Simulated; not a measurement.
# N2, PBE: a self-consistent calculation at fixed positions

Program: an electronic-structure code (development build), plane waves with its own PAW datasets. The system is an isolated atom, molecule or cluster in a periodic box.

## Input

Lengths are in Å, energies in eV and positions fractional. Keys for the starting density, mixing and convergence are left out.

```yaml
crystal:
  lattice:
    - [8.226802, 0.0, 0.0]
    - [0.0, 10.097939, 0.0]
    - [0.0, 0.0, 5.625438]
  atoms:
    - { symbol: "N", position: [0.435593, 0.006446, 0.074703] }
    - { symbol: "N", position: [0.540134, 0.872488, 0.036532] }
kpoints:
  mp_grid: { grid: [1, 1, 1], shift: [0.0, 0.0, 0.0] }
magnetization:
  spin_polarized: false
scf:
  occupations: { method: fermi_dirac }
  lower_state_search: "off"
hamiltonian:
  pseudopotentials: { kind: paw }
  xc: pbe
basis:
  ecutwfc: 420
```

## Result

- Free energy: -761.5123 eV per cell, -380.7562 eV per atom (its zero depends on the PAW datasets)
- Energy extrapolated to zero smearing: -761.5123 eV per cell
- Valence electrons: 10
- k-points at the start of the run: 1
- Spin: not polarised

Electrons near each atom are the smooth valence density's integral over a sphere (radii in Å: N 1.02). The spheres may overlap, only waves up to 11 Å⁻¹ are summed, and the values aren't ionic charges.

| Atom | Electrons |
|---|---|
| N 1 | 4.25 |
| N 2 | 4.25 |

Long-wave Fourier components of the smooth valence density, as its integral over the cell times exp(-iG·r), in electrons:

| h k l | d, Å | Re | Im |
|---|---|---|---|
| 0 1 0 | 10.098 | 8.11 | 3.24 |
| 1 0 0 | 8.227 | -8.82 | -0.67 |
| 1 1 0 | 6.378 | -8.00 | -3.93 |
| 1 -1 0 | 6.378 | -6.25 | 1.96 |
| 0 0 1 | 5.625 | 8.10 | -2.95 |
| 0 2 0 | 5.049 | 4.05 | 3.85 |
| 0 1 1 | 4.914 | 7.13 | 0.22 |
| 0 1 -1 | 4.914 | 5.92 | 5.30 |
| 1 0 1 | 4.644 | -7.68 | 2.15 |
| 1 0 -1 | 4.644 | -6.68 | -3.03 |
| 1 2 0 | 4.303 | -4.60 | -5.09 |
| 1 -2 0 | 4.303 | -2.39 | 1.95 |
| 1 1 1 | 4.219 | -7.60 | -0.82 |
| 1 1 -1 | 4.219 | -5.41 | -5.64 |

This state isn't known to be the ground state.
